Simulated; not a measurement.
# IrCs2F6, HSE06: a self-consistent calculation at fixed positions

Program: an electronic-structure code (development build), plane waves with its own PAW datasets. The cell is strained, with displaced atoms. It was generated, and needn't be a real material.

## Input

Lengths are in Å, energies in eV and positions fractional. Keys for the starting density, mixing and convergence are left out.

```yaml
crystal:
  lattice:
    - [6.019265, -0.087523, 0.025797]
    - [-3.08543, 5.243554, -0.06669]
    - [0.020698, -0.049837, 5.000602]
  atoms:
    - { symbol: Ir, position: [0.997507, 0.00268, 0.500026] }
    - { symbol: Cs, position: [0.671527, 0.338326, 0.201338] }
    - { symbol: Cs, position: [0.333599, 0.669019, 0.796091] }
    - { symbol: F, position: [0.150204, 0.300506, 0.292502] }
    - { symbol: F, position: [0.68972, 0.847236, 0.28547] }
    - { symbol: F, position: [0.155804, 0.856407, 0.282906] }
    - { symbol: F, position: [0.298195, 0.145579, 0.713425] }
    - { symbol: F, position: [0.839113, 0.693105, 0.707062] }
    - { symbol: F, position: [0.853566, 0.144833, 0.712353] }
kpoints:
  mp_grid: { grid: [2, 2, 2], shift: [0, 0, 0] }
magnetization:
  spin_polarized: false
scf:
  occupations: { method: fermi_dirac, width: 0.1089 }
hamiltonian:
  pseudopotentials: { kind: paw }
  xc: hse06
basis:
  ecutwfc: 420
```

## Result

The hybrid ran on the mesh above. Its free energy and density were then corrected to a 4×4×4 mesh, by adding the change that a PBE run showed between the two meshes.

- Free energy: -28139.7403 eV per cell, -3126.6378 eV per atom (its zero depends on the PAW datasets)
- Valence electrons: 77
- k-points at the start of the run: 8
- Spin: not polarised

Electrons near each atom are the smooth valence density's integral over a sphere (radii in Å: Ir 1.40, Cs 1.40, F 0.96). The spheres may overlap, only waves up to 11 Å⁻¹ are summed, and the values aren't ionic charges.

| Atom | Electrons |
|---|---|
| Ir 1 | 17.04 |
| Cs 2 | 6.72 |
| Cs 3 | 6.72 |
| F 4 | 6.80 |
| F 5 | 6.78 |
| F 6 | 6.77 |
| F 7 | 6.80 |
| F 8 | 6.78 |
| F 9 | 6.82 |

Long-wave Fourier components of the smooth valence density, as its integral over the cell times exp(-iG·r), in electrons:

| h k l | d, Å | Re | Im |
|---|---|---|---|
| 1 -1 0 | 5.274 | 19.1 | 0.69 |
| 0 1 0 | 5.197 | 19.0 | 0.01 |
| 1 0 0 | 5.143 | 18.3 | 0.15 |
| 0 0 1 | 5.000 | -19.2 | -0.05 |
| 1 -1 1 | 3.660 | -14.4 | -0.10 |
| 0 1 -1 | 3.640 | -15.5 | 0.25 |
| 1 -1 -1 | 3.598 | -16.0 | -1.13 |
| 1 0 -1 | 3.591 | -13.5 | -0.43 |
| 1 0 1 | 3.579 | -15.9 | 0.03 |
| 0 1 1 | 3.567 | -13.5 | 0.35 |
| 1 -2 0 | 3.041 | 6.11 | 0.88 |
| 2 -1 0 | 3.009 | 5.70 | 0.93 |
| 1 1 0 | 2.966 | 5.22 | -1.80 |
| 2 -2 0 | 2.637 | -8.90 | 0.77 |

This state isn't known to be the ground state.
